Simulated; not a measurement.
# Cr2O2Cl2, r2SCAN +U: a self-consistent calculation at fixed positions

Program: an electronic-structure code (development build), plane waves with its own PAW datasets. The cell is a known structure type with other elements put in, then strained and with its atoms displaced. It was generated, and needn't be a real material.

## Input

Lengths are in Å, energies in eV and positions fractional. Keys for the starting density, mixing and convergence are left out.

```yaml
crystal:
  lattice:
    - [3.758829, -0.003255, 0.002215]
    - [-0.002724, 3.156215, 0.040066]
    - [0.004793, 0.103636, 8.242693]
  atoms:
    - { symbol: Cr, position: [0.263001, 0.241198, 0.100204], spin: 3.0 }
    - { symbol: Cr, position: [0.748995, 0.754045, 0.907191], spin: 3.0 }
    - { symbol: O, position: [0.238878, 0.766599, 0.973871] }
    - { symbol: O, position: [0.747808, 0.253803, 0.038003] }
    - { symbol: Cl, position: [0.253174, 0.756025, 0.315949] }
    - { symbol: Cl, position: [0.736197, 0.253764, 0.687831] }
kpoints:
  mp_grid: { grid: [5, 6, 3], shift: [0.0, 0.0, 0.5] }
magnetization:
  spin_polarized: true
scf:
  occupations: { method: fermi_dirac }
hamiltonian:
  pseudopotentials: { kind: paw }
  xc: r2scan
  hubbard:
    projectors: all-electron-ortho-atomic
    sites: [{ species: Cr, l: d, u: 2.89, j: 0.76 }]
basis:
  ecutwfc: 500
```

## Result

- Free energy: -10073.9453 eV per cell, -1678.9909 eV per atom (its zero depends on the PAW datasets)
- Energy extrapolated to zero smearing: -10073.9453 eV per cell
- Valence electrons: 54
- k-points at the start of the run: 46
- Spin: collinear
- Total spin moment of the cell: about 6.0 μB

Electrons near each atom are the smooth valence density's integral over a sphere (radii in Å: Cr 1.40, O 0.95, Cl 1.28). The spheres may overlap, only waves up to 11 Å⁻¹ are summed, and the values aren't ionic charges. The spin moments are the program's own, from other spheres that don't overlap.

| Atom | Electrons | Spin moment, μB |
|---|---|---|
| Cr 1 | 14.23 | 2.28 |
| Cr 2 | 14.07 | 2.33 |
| O 3 | 5.93 | 0.06 |
| O 4 | 5.92 | 0.06 |
| Cl 5 | 6.28 | 0.02 |
| Cl 6 | 6.26 | 0.01 |

Long-wave Fourier components of the smooth valence density, as its integral over the cell times exp(-iG·r), in electrons:

| h k l | d, Å | Re | Im |
|---|---|---|---|
| 0 0 1 | 8.241 | 27.6 | -0.86 |
| 0 0 2 | 4.120 | 10.3 | -0.91 |
| 1 0 0 | 3.759 | -1.12 | 0.02 |
| 1 0 1 | 3.421 | -17.2 | 0.59 |
| 1 0 -1 | 3.418 | 16.7 | 0.06 |
| 0 1 0 | 3.155 | 1.23 | -0.02 |
| 0 1 1 | 2.972 | -4.88 | -0.05 |
| 0 1 -1 | 2.922 | 6.78 | 0.47 |
| 1 0 2 | 2.779 | -8.55 | 1.33 |
| 1 0 -2 | 2.775 | 9.00 | -0.45 |
| 0 0 3 | 2.747 | 8.41 | -0.69 |
| 0 1 2 | 2.536 | -21.8 | 1.09 |
| 0 1 -2 | 2.475 | 22.2 | 0.94 |
| 1 -1 0 | 2.419 | 3.45 | -1.97 |

This state isn't known to be the ground state.
